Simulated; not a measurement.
# Co2Sc6C8, PBE: a self-consistent calculation at fixed positions

Program: an electronic-structure code (development build), plane waves with its own PAW datasets. The cell matches entry 2300693 of the Crystallography Open Database, at 1.031 times its volume per atom.

## Input

Lengths are in Å, energies in eV and positions fractional. Keys for the starting density, mixing and convergence are left out.

```yaml
crystal:
  lattice:
    - [5.587142, 0.0, 0.0]
    - [2.793571, -6.042095, 0.0]
    - [1.400928, 0.0, -5.41387]
  atoms:
    - { symbol: Co, position: [0.2582, 0.0, 0.7405] }
    - { symbol: Co, position: [0.7418, 0.0, 0.2595] }
    - { symbol: Sc, position: [0.7534, 0.0, 0.754] }
    - { symbol: Sc, position: [0.2466, 0.0, 0.246] }
    - { symbol: Sc, position: [0.18819, 0.62362, 0.0] }
    - { symbol: Sc, position: [0.81181, 0.37638, 0.0] }
    - { symbol: Sc, position: [0.31127, 0.37746, 0.5] }
    - { symbol: Sc, position: [0.68873, 0.62254, 0.5] }
    - { symbol: C, position: [0.542, 0.752, 0.9192] }
    - { symbol: C, position: [0.706, 0.752, 0.0808] }
    - { symbol: C, position: [0.458, 0.248, 0.0808] }
    - { symbol: C, position: [0.294, 0.248, 0.9192] }
    - { symbol: C, position: [0.2071, 0.753, 0.579] }
    - { symbol: C, position: [0.0399, 0.753, 0.421] }
    - { symbol: C, position: [0.7929, 0.247, 0.421] }
    - { symbol: C, position: [0.9601, 0.247, 0.579] }
kpoints:
  mp_grid: { grid: [4, 3, 4], shift: [0.5, 0.0, 0.5] }
magnetization:
  spin_polarized: false
scf:
  occupations: { method: gaussian, width: 0.0121 }
  lower_state_search: "off"
hamiltonian:
  pseudopotentials: { kind: paw }
  xc: pbe
basis:
  ecutwfc: 420
```

## Result

- Free energy: -25081.9727 eV per cell, -1567.6233 eV per atom (its zero depends on the PAW datasets)
- Energy extrapolated to zero smearing: -25081.9725 eV per cell
- Valence electrons: 132
- k-points at the start of the run: 24
- Spin: not polarised

Electrons near each atom are the smooth valence density's integral over a sphere (radii in Å: Co 1.39, Sc 1.40, C 1.06). The spheres may overlap, only waves up to 11 Å⁻¹ are summed, and the values aren't ionic charges.

| Atom | Electrons |
|---|---|
| Co 1 | 17.10 |
| Co 2 | 17.10 |
| Sc 3 | 9.95 |
| Sc 4 | 9.95 |
| Sc 5 | 9.79 |
| Sc 6 | 9.79 |
| Sc 7 | 9.81 |
| Sc 8 | 9.81 |
| C 9 | 4.11 |
| C 10 | 4.11 |
| C 11 | 4.11 |
| C 12 | 4.11 |
| C 13 | 4.11 |
| C 14 | 4.11 |
| C 15 | 4.11 |
| C 16 | 4.11 |

Long-wave Fourier components of the smooth valence density, as its integral over the cell times exp(-iG·r), in electrons:

| h k l | d, Å | Re | Im |
|---|---|---|---|
| 0 1 0 | 6.042 | 23.8 | 0.00 |
| 0 0 1 | 5.414 | -1.46 | 0.00 |
| 1 0 0 | 4.937 | -1.15 | 0.00 |
| 1 1 0 | 4.937 | -1.15 | 0.00 |
| 1 0 1 | 4.151 | 16.0 | 0.00 |
| 1 1 1 | 4.151 | 16.0 | 0.00 |
| 0 1 1 | 4.032 | -1.30 | 0.00 |
| 0 1 -1 | 4.032 | -1.30 | 0.00 |
| 1 0 -1 | 3.292 | -16.8 | 0.00 |
| 1 1 -1 | 3.292 | -16.8 | 0.00 |
| 1 2 0 | 3.231 | -1.01 | 0.00 |
| 1 -1 0 | 3.231 | -1.01 | 0.00 |
| 0 2 0 | 3.021 | 19.8 | 0.00 |
| 1 2 1 | 2.977 | -4.00 | 0.00 |

This state isn't known to be the ground state.
